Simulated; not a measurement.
# Cl6B2, r2SCAN: a self-consistent calculation at fixed positions

Program: an electronic-structure code (development build), plane waves with its own PAW datasets. The cell is a crystal's, with a point defect. It was generated, and needn't be a real material.

## Input

Lengths are in Å, energies in eV and positions fractional. Keys for the starting density, mixing and convergence are left out.

```yaml
crystal:
  lattice:
    - [3.048394, 5.28235, -0.007472]
    - [-3.045441, 5.280645, -0.023477]
    - [0.017242, -0.01925, 6.624005]
  atoms:
    - { symbol: Cl, position: [0.051132, 0.311194, 0.231059] }
    - { symbol: B, position: [0.674592, 0.3785, 0.757411] }
    - { symbol: Cl, position: [0.63917, 0.055566, 0.232974] }
    - { symbol: Cl, position: [0.949954, 0.674129, 0.771826] }
    - { symbol: Cl, position: [0.361871, 0.619619, 0.246355] }
    - { symbol: Cl, position: [0.358806, 0.967367, 0.739013] }
    - { symbol: B, position: [0.349954, 0.30236, 0.247775] }
    - { symbol: Cl, position: [0.683565, 0.633634, 0.748353] }
kpoints:
  mp_grid: { grid: [4, 4, 3], shift: [0.5, 0.0, 0.0] }
magnetization:
  spin_polarized: false
scf:
  occupations: { method: cold, width: 0.0556 }
  lower_state_search: "off"
hamiltonian:
  pseudopotentials: { kind: paw }
  xc: r2scan
basis:
  ecutwfc: 500
```

## Result

- Free energy: -6809.6372 eV per cell, -851.2047 eV per atom (its zero depends on the PAW datasets)
- Energy extrapolated to zero smearing: -6809.6372 eV per cell
- Valence electrons: 48
- k-points at the start of the run: 24
- Spin: not polarised

Electrons near each atom are the smooth valence density's integral over a sphere (radii in Å: Cl 1.28, B 1.15). The spheres may overlap, only waves up to 11 Å⁻¹ are summed, and the values aren't ionic charges.

| Atom | Electrons |
|---|---|
| Cl 1 | 6.29 |
| B 2 | 2.90 |
| Cl 3 | 6.43 |
| Cl 4 | 6.60 |
| Cl 5 | 6.21 |
| Cl 6 | 6.34 |
| B 7 | 3.24 |
| Cl 8 | 7.35 |

Long-wave Fourier components of the smooth valence density, as its integral over the cell times exp(-iG·r), in electrons:

| h k l | d, Å | Re | Im |
|---|---|---|---|
| 0 0 1 | 6.624 | 1.98 | 0.01 |
| 1 1 0 | 5.281 | -7.57 | -3.37 |
| 1 0 0 | 5.280 | -4.73 | 0.69 |
| 0 1 0 | 5.277 | -3.90 | 3.11 |
| 0 1 -1 | 4.142 | 11.1 | 0.21 |
| 1 1 -1 | 4.141 | -9.36 | 5.54 |
| 1 0 1 | 4.132 | -5.68 | 1.89 |
| 1 0 -1 | 4.125 | 7.52 | -0.72 |
| 1 1 1 | 4.118 | 7.93 | -3.81 |
| 0 1 1 | 4.112 | -12.0 | -0.74 |
| 0 0 2 | 3.312 | -25.9 | -1.42 |
| 2 1 0 | 3.049 | -7.14 | -1.82 |
| 1 2 0 | 3.048 | -3.27 | 3.04 |
| 1 -1 0 | 3.047 | -2.87 | 0.30 |

This state isn't known to be the ground state.
